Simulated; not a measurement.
# PtO2Ag2, revPBE: a self-consistent calculation at fixed positions

Program: an electronic-structure code (development build), plane waves with its own PAW datasets. The cell is a known structure type with other elements put in, then strained and with its atoms displaced. It was generated, and needn't be a real material.

## Input

Lengths are in Å, energies in eV and positions fractional. Keys for the starting density, mixing and convergence are left out.

```yaml
crystal:
  lattice:
    - [-0.005252, 2.978759, 0.013175]
    - [4.511807, -0.007953, 0.021895]
    - [2.22949, 1.463728, -4.958025]
  atoms:
    - { symbol: Pt, position: [0.998109, 0.964598, 0.024235] }
    - { symbol: O, position: [0.408578, 0.892494, 0.257838] }
    - { symbol: O, position: [0.592473, 0.207926, 0.703916] }
    - { symbol: Ag, position: [0.3054, 0.379004, 0.299354] }
    - { symbol: Ag, position: [0.681427, 0.613384, 0.692901] }
kpoints:
  mp_grid: { grid: [6, 5, 4], shift: [0.0, 0.5, 0.0] }
magnetization:
  spin_polarized: false
scf:
  occupations: { method: fermi_dirac }
  lower_state_search: "off"
hamiltonian:
  pseudopotentials: { kind: paw }
  xc: revpbe
basis:
  ecutwfc: 420
```

## Result

- Free energy: -28856.1319 eV per cell, -5771.2264 eV per atom (its zero depends on the PAW datasets)
- Energy extrapolated to zero smearing: -28856.1181 eV per cell
- Valence electrons: 68
- k-points at the start of the run: 62
- Spin: not polarised

Electrons near each atom are the smooth valence density's integral over a sphere (radii in Å: Pt 1.40, O 0.95, Ag 1.40). The spheres may overlap, only waves up to 11 Å⁻¹ are summed, and the values aren't ionic charges.

| Atom | Electrons |
|---|---|
| Pt 1 | 17.46 |
| O 2 | 5.79 |
| O 3 | 5.70 |
| Ag 4 | 18.05 |
| Ag 5 | 18.39 |

Long-wave Fourier components of the smooth valence density, as its integral over the cell times exp(-iG·r), in electrons:

| h k l | d, Å | Re | Im |
|---|---|---|---|
| 0 0 1 | 4.975 | 2.18 | -2.69 |
| 0 1 0 | 4.124 | -3.99 | 0.70 |
| 0 1 1 | 4.094 | 8.89 | -0.99 |
| 1 0 0 | 2.861 | -5.96 | -0.30 |
| 1 0 1 | 2.847 | -11.2 | -3.02 |
| 0 1 -1 | 2.685 | 22.4 | 6.67 |
| 0 1 2 | 2.660 | 25.9 | 1.38 |
| 1 -1 0 | 2.490 | 21.5 | -3.68 |
| 0 0 2 | 2.488 | -15.4 | -5.22 |
| 1 1 1 | 2.482 | 23.0 | 4.18 |
| 0 2 1 | 2.256 | 30.9 | 0.23 |
| 1 1 0 | 2.232 | 0.95 | 1.38 |
| 1 -1 -1 | 2.228 | -7.41 | -0.65 |
| 1 0 -1 | 2.226 | 31.5 | 1.04 |

This state isn't known to be the ground state.
